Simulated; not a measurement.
# Ba2Mn2As2F2, a composed functional: a self-consistent calculation at fixed positions

Program: an electronic-structure code (development build), plane waves with its own PAW datasets. The cell is a known structure type with other elements put in, then strained and with its atoms displaced. It was generated, and needn't be a real material.

## Input

Lengths are in Å, energies in eV and positions fractional. Keys for the starting density, mixing and convergence are left out.

```yaml
crystal:
  lattice:
    - [4.196034, 0.018534, 0.013353]
    - [0.018534, 4.256496, -0.005327]
    - [0.030367, -0.012113, 9.671884]
  atoms:
    - { symbol: Ba, position: [0.341396, 0.301306, 0.359384] }
    - { symbol: Ba, position: [0.814595, 0.72711, 0.681681] }
    - { symbol: Mn, position: [0.309796, 0.696888, 0.99742] }
    - { symbol: Mn, position: [0.727618, 0.17464, 0.016849] }
    - { symbol: As, position: [0.821812, 0.775788, 0.136629] }
    - { symbol: As, position: [0.268185, 0.270846, 0.85547] }
    - { symbol: F, position: [0.257969, 0.785366, 0.489575] }
    - { symbol: F, position: [0.835022, 0.304781, 0.503563] }
kpoints:
  mp_grid: { grid: [4, 4, 2], shift: [0.5, 0.0, 0.0] }
magnetization:
  spin_polarized: false
scf:
  occupations: { method: fermi_dirac }
  lower_state_search: "off"
hamiltonian:
  pseudopotentials: { kind: paw }
  xc: { exchange: r2scan, correlation: pbe }
basis:
  ecutwfc: 500
```

## Result

- Free energy: -31088.4884 eV per cell, -3886.0611 eV per atom (its zero depends on the PAW datasets)
- Energy extrapolated to zero smearing: -31088.3562 eV per cell
- Valence electrons: 94
- k-points at the start of the run: 16
- Spin: not polarised

Electrons near each atom are the smooth valence density's integral over a sphere (radii in Å: Ba 1.40, Mn 1.40, As 1.40, F 0.96). The spheres may overlap, only waves up to 11 Å⁻¹ are summed, and the values aren't ionic charges.

| Atom | Electrons |
|---|---|
| Ba 1 | 7.40 |
| Ba 2 | 7.37 |
| Mn 3 | 14.48 |
| Mn 4 | 14.61 |
| As 5 | 14.45 |
| As 6 | 14.27 |
| F 7 | 6.77 |
| F 8 | 6.78 |

Long-wave Fourier components of the smooth valence density, as its integral over the cell times exp(-iG·r), in electrons:

| h k l | d, Å | Re | Im |
|---|---|---|---|
| 0 0 1 | 9.672 | 24.0 | 0.07 |
| 0 0 2 | 4.836 | 28.0 | -0.52 |
| 0 1 0 | 4.256 | -1.33 | 1.02 |
| 1 0 0 | 4.196 | -0.27 | -0.88 |
| 0 1 -1 | 3.900 | -5.01 | 4.71 |
| 0 1 1 | 3.892 | 12.7 | -0.90 |
| 1 0 1 | 3.858 | 5.09 | 1.21 |
| 1 0 -1 | 3.840 | -16.1 | 2.79 |
| 0 0 3 | 3.224 | -1.86 | -7.90 |
| 0 1 -2 | 3.199 | -22.1 | 4.98 |
| 0 1 2 | 3.191 | 24.7 | -4.44 |
| 1 0 2 | 3.179 | 24.9 | -9.60 |
| 1 0 -2 | 3.159 | -32.3 | 7.95 |
| 1 1 0 | 3.001 | 4.23 | 11.7 |

This state isn't known to be the ground state.
